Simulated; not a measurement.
# LaBi2O4I, r2SCAN: a self-consistent calculation at fixed positions

Program: an electronic-structure code (development build), plane waves with its own PAW datasets. The cell matches entry 1526533 of the Crystallography Open Database, at 1.022 times its volume per atom.

## Input

Lengths are in Å, energies in eV and positions fractional. Keys for the starting density, mixing and convergence are left out.

```yaml
crystal:
  lattice:
    - [4.030157, 0.0, 0.0]
    - [0.0, 4.030157, 0.0]
    - [0.0, 0.0, 9.726367]
  atoms:
    - { symbol: La, position: [0.0, 0.0, 0.0] }
    - { symbol: Bi, position: [0.5, 0.5, 0.7344] }
    - { symbol: Bi, position: [0.5, 0.5, 0.2656] }
    - { symbol: O, position: [0.5, 0.0, 0.847] }
    - { symbol: O, position: [0.0, 0.5, 0.847] }
    - { symbol: O, position: [0.5, 0.0, 0.153] }
    - { symbol: O, position: [0.0, 0.5, 0.153] }
    - { symbol: I, position: [0.0, 0.0, 0.5] }
kpoints:
  mp_grid: { grid: [5, 5, 2], shift: [0.0, 0.0, 0.0] }
magnetization:
  spin_polarized: false
scf:
  occupations: { method: fermi_dirac }
  lower_state_search: "off"
hamiltonian:
  pseudopotentials: { kind: paw }
  xc: r2scan
basis:
  ecutwfc: 500
```

## Result

- Free energy: -40895.0925 eV per cell, -5111.8866 eV per atom (its zero depends on the PAW datasets)
- Energy extrapolated to zero smearing: -40895.0925 eV per cell
- Valence electrons: 82
- k-points at the start of the run: 12
- Spin: not polarised

Electrons near each atom are the smooth valence density's integral over a sphere (radii in Å: La 1.40, Bi 1.40, O 0.95, I 1.40). The spheres may overlap, only waves up to 11 Å⁻¹ are summed, and the values aren't ionic charges.

| Atom | Electrons |
|---|---|
| La 1 | 8.20 |
| Bi 2 | 12.60 |
| Bi 3 | 12.60 |
| O 4 | 5.69 |
| O 5 | 5.69 |
| O 6 | 5.69 |
| O 7 | 5.69 |
| I 8 | 15.14 |

Long-wave Fourier components of the smooth valence density, as its integral over the cell times exp(-iG·r), in electrons:

| h k l | d, Å | Re | Im |
|---|---|---|---|
| 0 0 1 | 9.726 | 4.47 | 0.00 |
| 0 0 2 | 4.863 | -8.74 | 0.00 |
| 0 1 0 | 4.030 | -1.36 | 0.00 |
| 1 0 0 | 4.030 | -1.36 | 0.00 |
| 0 1 1 | 3.723 | -4.42 | 0.00 |
| 0 1 -1 | 3.723 | -4.42 | 0.00 |
| 1 0 1 | 3.723 | -4.42 | 0.00 |
| 1 0 -1 | 3.723 | -4.42 | 0.00 |
| 0 0 3 | 3.242 | -19.7 | 0.00 |
| 0 1 2 | 3.103 | 30.6 | 0.00 |
| 0 1 -2 | 3.103 | 30.6 | 0.00 |
| 1 0 2 | 3.103 | 30.6 | 0.00 |
| 1 0 -2 | 3.103 | 30.6 | 0.00 |
| 1 1 0 | 2.850 | 10.5 | 0.00 |

This state isn't known to be the ground state.
